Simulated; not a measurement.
# PdTe2, a composed functional +U: a self-consistent calculation at fixed positions

Program: an electronic-structure code (development build), plane waves with its own PAW datasets. The cell is a known structure type with other elements put in, then strained and with its atoms displaced. It was generated, and needn't be a real material.

## Input

Lengths are in Å, energies in eV and positions fractional. Keys for the starting density, mixing and convergence are left out.

```yaml
crystal:
  lattice:
    - [3.511551, 2.206045, -0.03372]
    - [3.487963, -2.167602, -0.022026]
    - [0.042555, 0.01345, -4.975431]
  atoms:
    - { symbol: Pd, position: [0.960155, 0.042142, 0.991048] }
    - { symbol: Te, position: [0.677397, 0.703157, 0.715685] }
    - { symbol: Te, position: [0.317681, 0.302085, 0.309409] }
kpoints:
  mp_grid: { grid: [5, 5, 4], shift: [0.5, 0.0, 0.5] }
magnetization:
  spin_polarized: false
scf:
  occupations: { method: fermi_dirac }
  lower_state_search: "off"
hamiltonian:
  pseudopotentials: { kind: paw }
  xc: { exchange: pbe, correlation: none }
  hubbard:
    projectors: all-electron-ortho-atomic
    sites: [{ species: Pd, l: d, u_eff: 0.93 }]
basis:
  ecutwfc: 420
```

## Result

- Free energy: -20712.5946 eV per cell, -6904.1982 eV per atom (its zero depends on the PAW datasets)
- Energy extrapolated to zero smearing: -20712.5669 eV per cell
- Valence electrons: 50
- k-points at the start of the run: 50
- Spin: not polarised

Electrons near each atom are the smooth valence density's integral over a sphere (radii in Å: Pd 1.40, Te 1.40). The spheres may overlap, only waves up to 11 Å⁻¹ are summed, and the values aren't ionic charges.

| Atom | Electrons |
|---|---|
| Pd 1 | 17.30 |
| Te 2 | 14.07 |
| Te 3 | 14.04 |

Eigenvalues of the Hubbard occupation matrices (for one spin):

- Pd 1 4d: 0.82 0.89 0.98 0.98 0.99

Long-wave Fourier components of the smooth valence density, as its integral over the cell times exp(-iG·r), in electrons:

| h k l | d, Å | Re | Im |
|---|---|---|---|
| 0 0 1 | 4.975 | 7.78 | 1.43 |
| 1 0 0 | 3.727 | 3.64 | 3.18 |
| 0 1 0 | 3.691 | 6.22 | -3.39 |
| 1 1 0 | 3.499 | -2.38 | -0.16 |
| 1 0 1 | 3.002 | -2.75 | 4.41 |
| 0 1 1 | 2.970 | -3.88 | -0.94 |
| 1 0 -1 | 2.964 | 29.6 | 3.97 |
| 0 1 -1 | 2.958 | 29.4 | -2.51 |
| 1 1 1 | 2.885 | 26.8 | -0.76 |
| 1 1 -1 | 2.840 | 3.28 | -1.40 |
| 0 0 2 | 2.487 | -3.10 | 3.15 |
| 1 -1 0 | 2.187 | 20.6 | 4.57 |
| 1 0 2 | 2.082 | 18.0 | 1.25 |
| 2 1 0 | 2.068 | 19.1 | 1.99 |

This state isn't known to be the ground state.
